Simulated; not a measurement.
# Bi2NiIO4, r2SCAN: a self-consistent calculation at fixed positions

Program: an electronic-structure code (development build), plane waves with its own PAW datasets. The cell is a crystal's, with a point defect. It was generated, and needn't be a real material.

## Input

Lengths are in Å, energies in eV and positions fractional. Keys for the starting density, mixing and convergence are left out.

```yaml
crystal:
  lattice:
    - [3.750696, -0.000414, -0.083704]
    - [-0.000414, 3.764183, 0.043731]
    - [-0.203974, 0.106566, 9.15537]
  atoms:
    - { symbol: Bi, position: [0.48552, 0.513465, 0.730855] }
    - { symbol: Bi, position: [0.502341, 0.505517, 0.253701] }
    - { symbol: Ni, position: [0.016866, 0.007218, 0.999432] }
    - { symbol: I, position: [0.00996, 0.002102, 0.480157] }
    - { symbol: O, position: [0.483435, 0.009984, 0.851808] }
    - { symbol: O, position: [0.00603, 0.477643, 0.838684] }
    - { symbol: O, position: [0.515136, 0.010457, 0.152847] }
    - { symbol: O, position: [0.994521, 0.484025, 0.150839] }
kpoints:
  mp_grid: { grid: [5, 5, 2], shift: [0.0, 0.0, 0.5] }
magnetization:
  spin_polarized: false
scf:
  occupations: { method: fermi_dirac }
  lower_state_search: "off"
hamiltonian:
  pseudopotentials: { kind: paw }
  xc: r2scan
basis:
  ecutwfc: 500
```

## Result

- Free energy: -40464.1411 eV per cell, -5058.0176 eV per atom (its zero depends on the PAW datasets)
- Energy extrapolated to zero smearing: -40464.0001 eV per cell
- Valence electrons: 89
- k-points at the start of the run: 25
- Spin: not polarised

Electrons near each atom are the smooth valence density's integral over a sphere (radii in Å: Bi 1.40, Ni 1.38, I 1.40, O 0.95). The spheres may overlap, only waves up to 11 Å⁻¹ are summed, and the values aren't ionic charges.

| Atom | Electrons |
|---|---|
| Bi 1 | 12.91 |
| Bi 2 | 13.04 |
| Ni 3 | 16.91 |
| I 4 | 15.19 |
| O 5 | 5.63 |
| O 6 | 5.68 |
| O 7 | 5.70 |
| O 8 | 5.70 |

Long-wave Fourier components of the smooth valence density, as its integral over the cell times exp(-iG·r), in electrons:

| h k l | d, Å | Re | Im |
|---|---|---|---|
| 0 0 1 | 9.147 | 12.9 | -1.90 |
| 0 0 2 | 4.573 | -0.31 | 1.17 |
| 0 1 0 | 3.763 | 7.68 | -1.54 |
| 1 0 0 | 3.748 | 7.63 | -3.08 |
| 1 0 -1 | 3.524 | 2.17 | 0.25 |
| 0 1 1 | 3.509 | 4.42 | -3.15 |
| 0 1 -1 | 3.452 | 5.05 | -0.09 |
| 1 0 1 | 3.415 | 6.10 | -1.71 |
| 0 0 3 | 3.049 | -9.88 | -3.57 |
| 1 0 -2 | 2.964 | 36.5 | -5.18 |
| 0 1 2 | 2.940 | 38.9 | 3.29 |
| 0 1 -2 | 2.873 | 37.6 | -5.23 |
| 1 0 2 | 2.837 | 37.4 | 2.16 |
| 1 1 0 | 2.656 | 18.8 | -3.41 |

This state isn't known to be the ground state.
